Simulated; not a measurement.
# TeNiDy2O5, PBE: a self-consistent calculation at fixed positions

Program: an electronic-structure code (development build), plane waves with its own PAW datasets. The cell is a known structure type with other elements put in, then strained and with its atoms displaced. It was generated, and needn't be a real material.

## Input

Lengths are in Å, energies in eV and positions fractional. Keys for the starting density, mixing and convergence are left out.

```yaml
crystal:
  lattice:
    - [0.140545, 5.654542, -0.065085]
    - [3.812674, 0.091791, -0.006689]
    - [1.986672, 2.937114, -5.755111]
  atoms:
    - { symbol: Te, position: [0.008067, 0.007782, 0.990487] }
    - { symbol: Ni, position: [0.506737, 0.499962, 0.000327] }
    - { symbol: Dy, position: [0.699517, 0.188224, 0.595057] }
    - { symbol: Dy, position: [0.305497, 0.802719, 0.409478] }
    - { symbol: O, position: [0.104443, 0.346642, 0.296851] }
    - { symbol: O, position: [0.59038, 0.353153, 0.298593] }
    - { symbol: O, position: [0.886222, 0.639211, 0.701023] }
    - { symbol: O, position: [0.407852, 0.646715, 0.708121] }
    - { symbol: O, position: [0.504253, 0.992622, 0.003596] }
kpoints:
  mp_grid: { grid: [4, 5, 3], shift: [0.0, 0.5, 0.5] }
magnetization:
  spin_polarized: false
scf:
  occupations: { method: fermi_dirac }
  lower_state_search: "off"
hamiltonian:
  pseudopotentials: { kind: paw }
  xc: pbe
basis:
  ecutwfc: 420
```

## Result

- Free energy: -36863.0823 eV per cell, -4095.8980 eV per atom (its zero depends on the PAW datasets)
- Energy extrapolated to zero smearing: -36862.3522 eV per cell
- Valence electrons: 104
- k-points at the start of the run: 31
- Spin: not polarised

Electrons near each atom are the smooth valence density's integral over a sphere (radii in Å: Te 1.40, Ni 1.38, Dy 1.40, O 0.95). The spheres may overlap, only waves up to 11 Å⁻¹ are summed, and the values aren't ionic charges.

| Atom | Electrons |
|---|---|
| Te 1 | 13.68 |
| Ni 2 | 17.91 |
| Dy 3 | 18.02 |
| Dy 4 | 18.00 |
| O 5 | 5.57 |
| O 6 | 5.59 |
| O 7 | 5.59 |
| O 8 | 5.59 |
| O 9 | 5.67 |

Long-wave Fourier components of the smooth valence density, as its integral over the cell times exp(-iG·r), in electrons:

| h k l | d, Å | Re | Im |
|---|---|---|---|
| 0 0 1 | 5.718 | 0.28 | 1.08 |
| 1 0 1 | 5.110 | -17.6 | 0.88 |
| 1 0 0 | 5.020 | -20.1 | 0.54 |
| 0 1 1 | 3.617 | -4.33 | 0.20 |
| 0 1 0 | 3.611 | -0.99 | -0.30 |
| 1 1 1 | 3.232 | -6.15 | -0.92 |
| 1 0 2 | 3.193 | 12.0 | 0.52 |
| 1 0 -1 | 3.127 | 12.7 | -0.50 |
| 1 -1 0 | 3.089 | -6.15 | 0.86 |
| 0 0 2 | 2.859 | 21.4 | 0.74 |
| 1 1 2 | 2.832 | 38.8 | 0.35 |
| 2 0 1 | 2.824 | 33.2 | -3.41 |
| 1 1 0 | 2.796 | 35.7 | -1.83 |
| 1 -1 1 | 2.729 | 36.3 | -0.74 |

This state isn't known to be the ground state.
